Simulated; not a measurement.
# GeTa2La2, r2SCAN +U with spin-orbit coupling: a self-consistent calculation at fixed positions

Program: an electronic-structure code (development build), plane waves with its own PAW datasets. The cell is a known structure type with other elements put in, at an estimated volume. It was generated, and needn't be a real material.

## Input

Lengths are in Å, energies in eV and positions fractional. Keys for the starting density, mixing and convergence are left out.

```yaml
crystal:
  lattice:
    - [3.896546, 0.0, 0.0]
    - [-1.948273, 3.374508, 0.0]
    - [0.0, 0.0, 9.51419]
  atoms:
    - { symbol: Ge, position: [0.0, 0.0, 0.5] }
    - { symbol: Ta, position: [0.3333, 0.6667, 0.84441] }
    - { symbol: Ta, position: [0.6667, 0.3333, 0.15559] }
    - { symbol: La, position: [0.3333, 0.6667, 0.34534] }
    - { symbol: La, position: [0.6667, 0.3333, 0.65466] }
kpoints:
  mp_grid: { grid: [5, 5, 2], shift: [0.0, 0.0, 0.0] }
magnetization:
  noncollinear: true
  spin_orbit: true
scf:
  occupations: { method: fermi_dirac }
hamiltonian:
  pseudopotentials: { kind: paw_fr }
  xc: r2scan
  hubbard:
    projectors: all-electron-ortho-atomic
    sites: [{ species: Ta, l: d, u_eff: 2.06 }]
basis:
  ecutwfc: 500
```

## Result

- Free energy: -36629.1833 eV per cell, -7325.8367 eV per atom (its zero depends on the PAW datasets)
- Energy extrapolated to zero smearing: -36629.0780 eV per cell
- Valence electrons: 62
- k-points at the start of the run: 18
- Spin: spinor wavefunctions, with every site's spin moment under 0.01 μB

Electrons near each atom are the smooth valence density's integral over a sphere (radii in Å: Ge 1.40, Ta 1.40, La 1.40). The spheres may overlap, only waves up to 11 Å⁻¹ are summed, and the values aren't ionic charges.

| Atom | Electrons |
|---|---|
| Ge 1 | 13.62 |
| Ta 2 | 10.89 |
| Ta 3 | 10.89 |
| La 4 | 8.74 |
| La 5 | 8.74 |

Eigenvalues of the Hubbard occupation matrices (spin and orbital together):

- Ta 2 5d: 0.19 0.19 0.20 0.20 0.36 0.36 0.55 0.55 0.55 0.55
- Ta 3 5d: 0.19 0.19 0.20 0.20 0.36 0.36 0.55 0.55 0.55 0.55

Long-wave Fourier components of the smooth valence density, as its integral over the cell times exp(-iG·r), in electrons:

| h k l | d, Å | Re | Im |
|---|---|---|---|
| 0 0 1 | 9.514 | -11.1 | 0.00 |
| 0 0 2 | 4.757 | -0.52 | 0.00 |
| 0 1 0 | 3.374 | -1.74 | 0.00 |
| 1 0 0 | 3.374 | -1.74 | 0.00 |
| 1 -1 0 | 3.374 | -1.76 | 0.00 |
| 0 1 1 | 3.180 | -15.1 | 0.00 |
| 0 1 -1 | 3.180 | -7.82 | 0.00 |
| 1 0 1 | 3.180 | -7.82 | 0.00 |
| 1 0 -1 | 3.180 | -15.1 | 0.00 |
| 1 -1 1 | 3.180 | -15.1 | 0.00 |
| 1 -1 -1 | 3.180 | -7.83 | 0.00 |
| 0 0 3 | 3.171 | -14.9 | 0.00 |
| 0 1 2 | 2.752 | -2.07 | 0.00 |
| 0 1 -2 | 2.752 | 27.4 | 0.00 |

A later search on this cell and these settings reached a lower state, so the state above isn't the ground state.
